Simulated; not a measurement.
# Ga4V10Ge2, PBE: a self-consistent calculation at fixed positions

Program: an electronic-structure code (development build), plane waves with its own PAW datasets. The cell is a known structure type with other elements put in, then strained and with its atoms displaced. It was generated, and needn't be a real material.

## Input

Lengths are in Å, energies in eV and positions fractional. Keys for the starting density, mixing and convergence are left out.

```yaml
crystal:
  lattice:
    - [0.094292, 6.222414, 0.075818]
    - [6.376861, 0.094292, 0.146065]
    - [3.099944, 3.087951, -5.901919]
  atoms:
    - { symbol: Ga, position: [0.86452, 0.379976, 0.978103] }
    - { symbol: Ga, position: [0.401014, 0.147525, 0.97704] }
    - { symbol: Ga, position: [0.10194, 0.608415, 0.027555] }
    - { symbol: Ga, position: [0.623766, 0.878244, 0.999282] }
    - { symbol: V, position: [0.996958, 0.974751, 0.005352] }
    - { symbol: V, position: [0.51659, 0.511182, 0.981354] }
    - { symbol: V, position: [0.800264, 0.310687, 0.701602] }
    - { symbol: V, position: [0.310465, 0.457007, 0.704484] }
    - { symbol: V, position: [0.470832, 0.996036, 0.722478] }
    - { symbol: V, position: [0.962984, 0.816885, 0.709311] }
    - { symbol: V, position: [0.701559, 0.539758, 0.298397] }
    - { symbol: V, position: [0.191587, 0.697003, 0.292847] }
    - { symbol: V, position: [0.050748, 0.220085, 0.268419] }
    - { symbol: V, position: [0.545626, 0.04606, 0.249246] }
    - { symbol: Ge, position: [0.261703, 0.249463, 0.496216] }
    - { symbol: Ge, position: [0.748711, 0.767922, 0.530243] }
kpoints:
  mp_grid: { grid: [3, 3, 3], shift: [0.5, 0.5, 0.5] }
magnetization:
  spin_polarized: false
scf:
  occupations: { method: fermi_dirac }
  lower_state_search: "off"
hamiltonian:
  pseudopotentials: { kind: paw }
  xc: pbe
basis:
  ecutwfc: 420
```

## Result

- Free energy: -52845.0856 eV per cell, -3302.8179 eV per atom (its zero depends on the PAW datasets)
- Energy extrapolated to zero smearing: -52844.9091 eV per cell
- Valence electrons: 210
- k-points at the start of the run: 14
- Spin: not polarised

Electrons near each atom are the smooth valence density's integral over a sphere (radii in Å: Ga 1.40, V 1.40, Ge 1.40). The spheres may overlap, only waves up to 11 Å⁻¹ are summed, and the values aren't ionic charges.

| Atom | Electrons |
|---|---|
| Ga 1 | 12.83 |
| Ga 2 | 13.15 |
| Ga 3 | 12.90 |
| Ga 4 | 13.03 |
| V 5 | 12.36 |
| V 6 | 12.46 |
| V 7 | 12.23 |
| V 8 | 12.14 |
| V 9 | 12.28 |
| V 10 | 12.24 |
| V 11 | 12.11 |
| V 12 | 12.06 |
| V 13 | 12.17 |
| V 14 | 12.24 |
| Ge 15 | 13.20 |
| Ge 16 | 13.21 |

Long-wave Fourier components of the smooth valence density, as its integral over the cell times exp(-iG·r), in electrons:

| h k l | d, Å | Re | Im |
|---|---|---|---|
| 0 0 1 | 6.007 | 25.1 | 3.84 |
| 0 1 0 | 5.735 | -1.69 | -3.16 |
| 1 0 0 | 5.575 | -1.94 | 5.27 |
| 0 1 1 | 5.526 | 4.16 | 2.17 |
| 1 0 1 | 5.472 | -6.87 | -0.84 |
| 1 1 1 | 4.516 | -0.17 | 0.83 |
| 1 -1 0 | 4.386 | 3.25 | -5.25 |
| 1 1 0 | 3.697 | -25.2 | 7.97 |
| 1 -1 1 | 3.568 | -17.1 | 3.37 |
| 1 1 2 | 3.529 | -4.35 | 6.09 |
| 1 -1 -1 | 3.518 | -24.0 | -6.50 |
| 0 1 -1 | 3.461 | -0.56 | -1.94 |
| 1 0 -1 | 3.403 | 2.80 | 7.81 |
| 1 0 2 | 3.333 | 1.99 | -1.39 |

This state isn't known to be the ground state.
